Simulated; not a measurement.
# ZrSe2, r2SCAN: a self-consistent calculation at fixed positions

Program: an electronic-structure code (development build), plane waves with its own PAW datasets. The cell is disordered. It was generated, and needn't be a real material.

## Input

Lengths are in Å, energies in eV and positions fractional. Keys for the starting density, mixing and convergence are left out.

```yaml
crystal:
  lattice:
    - [3.979842, -0.185969, 0.241759]
    - [0.08728, 4.432432, -0.424604]
    - [-0.620721, -0.559426, 4.876609]
  atoms:
    - { symbol: Zr, position: [0.470464, 0.540718, 0.552271] }
    - { symbol: Se, position: [0.083422, 0.768356, 0.064548] }
    - { symbol: Se, position: [0.617526, 0.16814, 0.996489] }
kpoints:
  mp_grid: { grid: [5, 4, 4], shift: [0.5, 0.0, 0.0] }
magnetization:
  spin_polarized: false
scf:
  occupations: { method: gaussian, width: 0.1175 }
  lower_state_search: "off"
hamiltonian:
  pseudopotentials: { kind: paw }
  xc: r2scan
basis:
  ecutwfc: 500
```

## Result

- Free energy: -15150.8402 eV per cell, -5050.2801 eV per atom (its zero depends on the PAW datasets)
- Energy extrapolated to zero smearing: -15150.8239 eV per cell
- Valence electrons: 44
- k-points at the start of the run: 42
- Spin: not polarised

Electrons near each atom are the smooth valence density's integral over a sphere (radii in Å: Zr 1.40, Se 1.40). The spheres may overlap, only waves up to 11 Å⁻¹ are summed, and the values aren't ionic charges.

| Atom | Electrons |
|---|---|
| Zr 1 | 9.63 |
| Se 2 | 14.86 |
| Se 3 | 14.89 |

Long-wave Fourier components of the smooth valence density, as the integral over the cell of the density times exp(-iG·r), in electrons:

| h k l | d, Å | Re | Im |
|---|---|---|---|
| 0 0 1 | 4.827 | 17.9 | -2.23 |
| 0 1 0 | 4.351 | 0.05 | 3.62 |
| 1 0 0 | 3.980 | -5.77 | 0.74 |
| 0 1 -1 | 3.637 | 9.21 | 1.44 |
| 1 0 -1 | 3.180 | 8.29 | 9.41 |
| 1 -1 0 | 3.007 | -9.43 | -10.9 |
| 1 0 1 | 2.973 | 3.90 | -2.40 |
| 0 1 1 | 2.938 | 15.5 | -3.10 |
| 1 1 0 | 2.871 | 14.2 | 18.4 |
| 1 1 -1 | 2.702 | -0.17 | 18.3 |
| 1 -1 1 | 2.668 | -21.7 | -10.7 |
| 1 -1 -1 | 2.450 | -12.2 | -15.2 |
| 0 0 2 | 2.413 | 18.9 | -8.94 |
| 0 1 -2 | 2.330 | -5.52 | -2.68 |

This state isn't known to be the ground state.
